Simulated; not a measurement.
# Ga4Th2, RPBE: a self-consistent calculation at fixed positions

Program: an electronic-structure code (development build), plane waves with its own PAW datasets. The cell is a known structure type with other elements put in, then strained and with its atoms displaced. It was generated, and needn't be a real material.

## Input

Lengths are in Å, energies in eV and positions fractional. Keys for the starting density, mixing and convergence are left out.

```yaml
crystal:
  lattice:
    - [4.13994, 0.042993, -0.040328]
    - [1.985019, -8.298838, -0.077766]
    - [0.040022, -0.028931, -4.236445]
  atoms:
    - { symbol: Ga, position: [0.729101, 0.484992, 0.759534] }
    - { symbol: Ga, position: [0.251316, 0.482481, 0.199993] }
    - { symbol: Th, position: [0.102758, 0.780296, 0.785237] }
    - { symbol: Th, position: [0.851262, 0.215271, 0.282612] }
    - { symbol: Ga, position: [0.432525, 0.113667, 0.718361] }
    - { symbol: Ga, position: [0.586054, 0.871049, 0.259048] }
kpoints:
  mp_grid: { grid: [5, 2, 4], shift: [0.0, 0.0, 0.5] }
magnetization:
  spin_polarized: false
scf:
  occupations: { method: fermi_dirac }
  lower_state_search: "off"
hamiltonian:
  pseudopotentials: { kind: paw }
  xc: rpbe
basis:
  ecutwfc: 420
```

## Result

- Free energy: -41659.0533 eV per cell, -6943.1756 eV per atom (its zero depends on the PAW datasets)
- Energy extrapolated to zero smearing: -41658.9459 eV per cell
- Valence electrons: 76
- k-points at the start of the run: 20
- Spin: not polarised

Electrons near each atom are the smooth valence density's integral over a sphere (radii in Å: Ga 1.40, Th 1.40). The spheres may overlap, only waves up to 11 Å⁻¹ are summed, and the values aren't ionic charges.

| Atom | Electrons |
|---|---|
| Ga 1 | 11.96 |
| Ga 2 | 12.00 |
| Th 3 | 8.54 |
| Th 4 | 8.59 |
| Ga 5 | 12.08 |
| Ga 6 | 12.07 |

Long-wave Fourier components of the smooth valence density, as its integral over the cell times exp(-iG·r), in electrons:

| h k l | d, Å | Re | Im |
|---|---|---|---|
| 0 1 0 | 8.318 | -2.53 | -1.60 |
| 0 0 1 | 4.236 | 1.31 | 0.26 |
| 0 2 0 | 4.159 | 9.85 | 4.08 |
| 1 0 0 | 4.036 | -11.4 | 2.29 |
| 1 1 0 | 3.997 | -8.73 | 2.03 |
| 0 1 1 | 3.796 | -2.60 | 2.81 |
| 0 1 -1 | 3.753 | -8.87 | 2.97 |
| 1 -1 0 | 3.350 | -9.63 | -0.07 |
| 1 2 0 | 3.284 | -13.7 | -1.18 |
| 0 2 1 | 2.989 | 18.1 | 4.72 |
| 0 2 -1 | 2.947 | -12.1 | 0.46 |
| 1 0 1 | 2.945 | -2.05 | -3.58 |
| 1 1 1 | 2.940 | 10.5 | 5.17 |
| 1 0 -1 | 2.900 | 6.46 | -2.06 |

This state isn't known to be the ground state.
